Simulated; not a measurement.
# Ti2As2Te2, a composed functional: a self-consistent calculation at fixed positions

Program: an electronic-structure code (development build), plane waves with its own PAW datasets. The cell matches entry 4313611 of the Crystallography Open Database, at 1.009 times its volume per atom.

## Input

Lengths are in Å, energies in eV and positions fractional. Keys for the starting density, mixing and convergence are left out.

```yaml
crystal:
  lattice:
    - [-1.79194224, 2.63254521, 6.41648728]
    - [1.79194224, -2.63254521, 6.41648728]
    - [1.79194224, 2.63254521, -6.41648728]
  atoms:
    - { symbol: Ti, position: [0.11847, 0.61847, 0.5], spin: 1.0 }
    - { symbol: Ti, position: [0.88153, 0.38153, 0.5], spin: -1.0 }
    - { symbol: As, position: [0.25672, 0.0, 0.25672] }
    - { symbol: As, position: [0.74328, 0.0, 0.74328] }
    - { symbol: Te, position: [0.29073, 0.29073, 0.0] }
    - { symbol: Te, position: [0.70927, 0.70927, 0.0] }
kpoints:
  mp_grid: { grid: [2, 3, 4], shift: [0, 0, 0] }
magnetization:
  spin_polarized: true
scf:
  occupations: { method: gaussian, width: 0.0116 }
hamiltonian:
  pseudopotentials: { kind: paw }
  xc: { exchange: pbesol, correlation: pbesol, exx: { coeff: 0.178 } }
basis:
  ecutwfc: 420
```

## Result

The hybrid ran on the mesh above. Its free energy and density were then corrected to a 4×5×6 mesh, by adding the change that a PBEsol run showed between the two meshes.

- Free energy: -28447.0140 eV per cell, -4741.1690 eV per atom (its zero depends on the PAW datasets)
- Valence electrons: 86
- k-points at the start of the run: 14
- Spin: collinear
- Total spin moment of the cell: about 0.0 μB

Electrons near each atom are the smooth valence density's integral over a sphere (radii in Å: Ti 1.40, As 1.40, Te 1.40). The spheres may overlap, only waves up to 11 Å⁻¹ are summed, and the values aren't ionic charges. The spin moments are the program's own, from other spheres that don't overlap.

| Atom | Electrons | Spin moment, μB |
|---|---|---|
| Ti 1 | 10.86 | 0.03 |
| Ti 2 | 10.86 | 0.03 |
| As 3 | 14.15 | 0.00 |
| As 4 | 14.15 | 0.00 |
| Te 5 | 14.18 | 0.00 |
| Te 6 | 14.18 | 0.00 |

Long-wave Fourier components of the smooth valence density, as its integral over the cell times exp(-iG·r), in electrons:

| h k l | d, Å | Re | Im |
|---|---|---|---|
| 1 1 -1 | 6.417 | 4.45 | 0.00 |
| 0 1 -1 | 4.871 | 6.70 | 0.00 |
| 1 0 0 | 4.871 | 6.69 | 0.00 |
| 0 1 0 | 3.452 | 4.70 | 0.00 |
| 1 0 -1 | 3.452 | 4.70 | 0.00 |
| 1 2 -2 | 3.320 | 3.69 | 0.00 |
| 2 1 -1 | 3.320 | 3.69 | 0.00 |
| 2 2 -2 | 3.208 | 16.2 | 0.00 |
| 0 0 1 | 2.963 | 3.45 | 0.00 |
| 1 -1 0 | 2.963 | 3.45 | 0.00 |
| 1 2 -1 | 2.747 | 39.0 | 0.00 |
| 2 1 -2 | 2.747 | 39.0 | 0.00 |
| 0 2 -1 | 2.690 | -16.6 | 0.00 |
| 1 1 0 | 2.690 | -16.6 | 0.00 |

This state isn't known to be the ground state.
